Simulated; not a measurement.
# Cs8S4, r2SCAN: a self-consistent calculation at fixed positions

Program: an electronic-structure code (development build), plane waves with its own PAW datasets. The cell matches entry 1525329 of the Crystallography Open Database, at 1.032 times its volume per atom.

## Input

Lengths are in Å, energies in eV and positions fractional. Keys for the starting density, mixing and convergence are left out.

```yaml
crystal:
  lattice:
    - [8.66257195, 0.0, 0.0]
    - [0.0, 5.44051158, 0.0]
    - [0.0, 0.0, 10.49595259]
  atoms:
    - { symbol: Cs, position: [0.0256, 0.25, 0.1748] }
    - { symbol: Cs, position: [0.4744, 0.75, 0.6748] }
    - { symbol: Cs, position: [0.5256, 0.25, 0.3252] }
    - { symbol: Cs, position: [0.9744, 0.75, 0.8252] }
    - { symbol: Cs, position: [0.1502, 0.25, 0.5743] }
    - { symbol: Cs, position: [0.3498, 0.75, 0.0743] }
    - { symbol: Cs, position: [0.6502, 0.25, 0.9257] }
    - { symbol: Cs, position: [0.8498, 0.75, 0.4257] }
    - { symbol: S, position: [0.256, 0.25, 0.8879] }
    - { symbol: S, position: [0.244, 0.75, 0.3879] }
    - { symbol: S, position: [0.756, 0.25, 0.6121] }
    - { symbol: S, position: [0.744, 0.75, 0.1121] }
kpoints:
  mp_grid: { grid: [2, 4, 2], shift: [0.0, 0.5, 0.0] }
magnetization:
  spin_polarized: false
scf:
  occupations: { method: cold, width: 0.1339 }
  lower_state_search: "off"
hamiltonian:
  pseudopotentials: { kind: paw }
  xc: r2scan
basis:
  ecutwfc: 500
```

## Result

- Free energy: -49125.3013 eV per cell, -4093.7751 eV per atom (its zero depends on the PAW datasets)
- Energy extrapolated to zero smearing: -49125.3013 eV per cell
- Valence electrons: 96
- k-points at the start of the run: 8
- Spin: not polarised

Electrons near each atom are the smooth valence density's integral over a sphere (radii in Å: Cs 1.40, S 1.32). The spheres may overlap, only waves up to 11 Å⁻¹ are summed, and the values aren't ionic charges.

| Atom | Electrons |
|---|---|
| Cs 1 | 6.68 |
| Cs 2 | 6.68 |
| Cs 3 | 6.68 |
| Cs 4 | 6.68 |
| Cs 5 | 6.70 |
| Cs 6 | 6.70 |
| Cs 7 | 6.70 |
| Cs 8 | 6.70 |
| S 9 | 5.23 |
| S 10 | 5.23 |
| S 11 | 5.23 |
| S 12 | 5.23 |

Long-wave Fourier components of the smooth valence density, as its integral over the cell times exp(-iG·r), in electrons:

| h k l | d, Å | Re | Im |
|---|---|---|---|
| 1 0 1 | 6.681 | -2.75 | 0.00 |
| 1 0 -1 | 6.681 | -2.75 | 0.00 |
| 0 0 2 | 5.248 | 3.49 | 0.00 |
| 0 1 1 | 4.830 | 2.63 | 0.00 |
| 0 1 -1 | 4.830 | -2.63 | 0.00 |
| 1 0 2 | 4.489 | 1.47 | 0.00 |
| 1 0 -2 | 4.489 | -1.47 | 0.00 |
| 2 0 0 | 4.331 | -4.66 | 0.00 |
| 1 1 1 | 4.219 | -0.15 | 0.00 |
| 1 1 -1 | 4.219 | -0.15 | 0.00 |
| 1 -1 1 | 4.219 | 0.15 | 0.00 |
| 1 -1 -1 | 4.219 | 0.15 | 0.00 |
| 2 0 1 | 4.004 | 1.91 | 0.00 |
| 2 0 -1 | 4.004 | -1.91 | 0.00 |

This state isn't known to be the ground state.
